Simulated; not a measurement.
# O8H4Sn2Cs2, r2SCAN: a self-consistent calculation at fixed positions

Program: an electronic-structure code (development build), plane waves with its own PAW datasets. The cell is a known structure type with other elements put in, then strained and with its atoms displaced. It was generated, and needn't be a real material.

## Input

Lengths are in Å, energies in eV and positions fractional. Keys for the starting density, mixing and convergence are left out.

```yaml
crystal:
  lattice:
    - [8.196614, -0.057146, -0.188676]
    - [-0.046102, 6.378931, 0.019878]
    - [-1.650491, 0.02521, 4.769205]
  atoms:
    - { symbol: O, position: [0.317216, 0.752222, 0.853603] }
    - { symbol: O, position: [0.677511, 0.25249, 0.138762] }
    - { symbol: H, position: [0.340084, 0.732167, 0.1708] }
    - { symbol: H, position: [0.659003, 0.274015, 0.800718] }
    - { symbol: Sn, position: [0.240706, 0.744583, 0.512958] }
    - { symbol: Sn, position: [0.769477, 0.241715, 0.483185] }
    - { symbol: O, position: [0.394439, 0.751867, 0.381392] }
    - { symbol: O, position: [0.603001, 0.261116, 0.5987] }
    - { symbol: H, position: [0.992249, 0.501012, 0.491996] }
    - { symbol: H, position: [0.006645, 0.98666, 0.49605] }
    - { symbol: O, position: [0.144324, 0.556069, 0.419495] }
    - { symbol: O, position: [0.880222, 0.063534, 0.586964] }
    - { symbol: O, position: [0.882973, 0.447239, 0.57536] }
    - { symbol: O, position: [0.131955, 0.935199, 0.435128] }
    - { symbol: Cs, position: [0.26816, 0.260301, 0.043005] }
    - { symbol: Cs, position: [0.733287, 0.756864, 0.965891] }
kpoints:
  mp_grid: { grid: [3, 3, 4], shift: [0.5, 0.0, 0.5] }
magnetization:
  spin_polarized: false
scf:
  occupations: { method: gaussian, width: 0.018 }
  lower_state_search: "off"
hamiltonian:
  pseudopotentials: { kind: paw }
  xc: r2scan
basis:
  ecutwfc: 500
```

## Result

- Free energy: -28022.3465 eV per cell, -1751.3967 eV per atom (its zero depends on the PAW datasets)
- Energy extrapolated to zero smearing: -28022.3436 eV per cell
- Valence electrons: 98
- k-points at the start of the run: 18
- Spin: not polarised

Electrons near each atom are the smooth valence density's integral over a sphere (radii in Å: O 0.95, H 0.66, Sn 1.40, Cs 1.40). The spheres may overlap, only waves up to 11 Å⁻¹ are summed, and the values aren't ionic charges.

| Atom | Electrons |
|---|---|
| O 1 | 5.96 |
| O 2 | 5.92 |
| H 3 | 0.99 |
| H 4 | 1.08 |
| Sn 5 | 18.50 |
| Sn 6 | 17.60 |
| O 7 | 6.16 |
| O 8 | 6.14 |
| H 9 | 0.72 |
| H 10 | 0.68 |
| O 11 | 6.41 |
| O 12 | 6.38 |
| O 13 | 6.15 |
| O 14 | 6.30 |
| Cs 15 | 6.68 |
| Cs 16 | 6.68 |

Long-wave Fourier components of the smooth valence density, as its integral over the cell times exp(-iG·r), in electrons:

| h k l | d, Å | Re | Im |
|---|---|---|---|
| 1 0 0 | 7.684 | 3.29 | -1.20 |
| 0 1 0 | 6.378 | -0.75 | 0.18 |
| 1 -1 0 | 4.936 | -33.4 | 1.93 |
| 1 1 0 | 4.880 | 34.4 | 0.75 |
| 1 0 -1 | 4.854 | -8.95 | -0.24 |
| 0 0 1 | 4.730 | -32.3 | -0.38 |
| 1 -1 -1 | 3.887 | 30.4 | -1.33 |
| 2 0 0 | 3.842 | -31.4 | 1.23 |
| 1 1 -1 | 3.838 | -31.8 | -0.01 |
| 0 1 1 | 3.810 | -0.78 | 0.71 |
| 0 1 -1 | 3.789 | 0.98 | -0.56 |
| 2 0 -1 | 3.674 | 11.0 | -2.09 |
| 1 0 1 | 3.518 | -17.1 | 1.97 |
| 2 -1 0 | 3.308 | 6.70 | 1.78 |

This state isn't known to be the ground state.
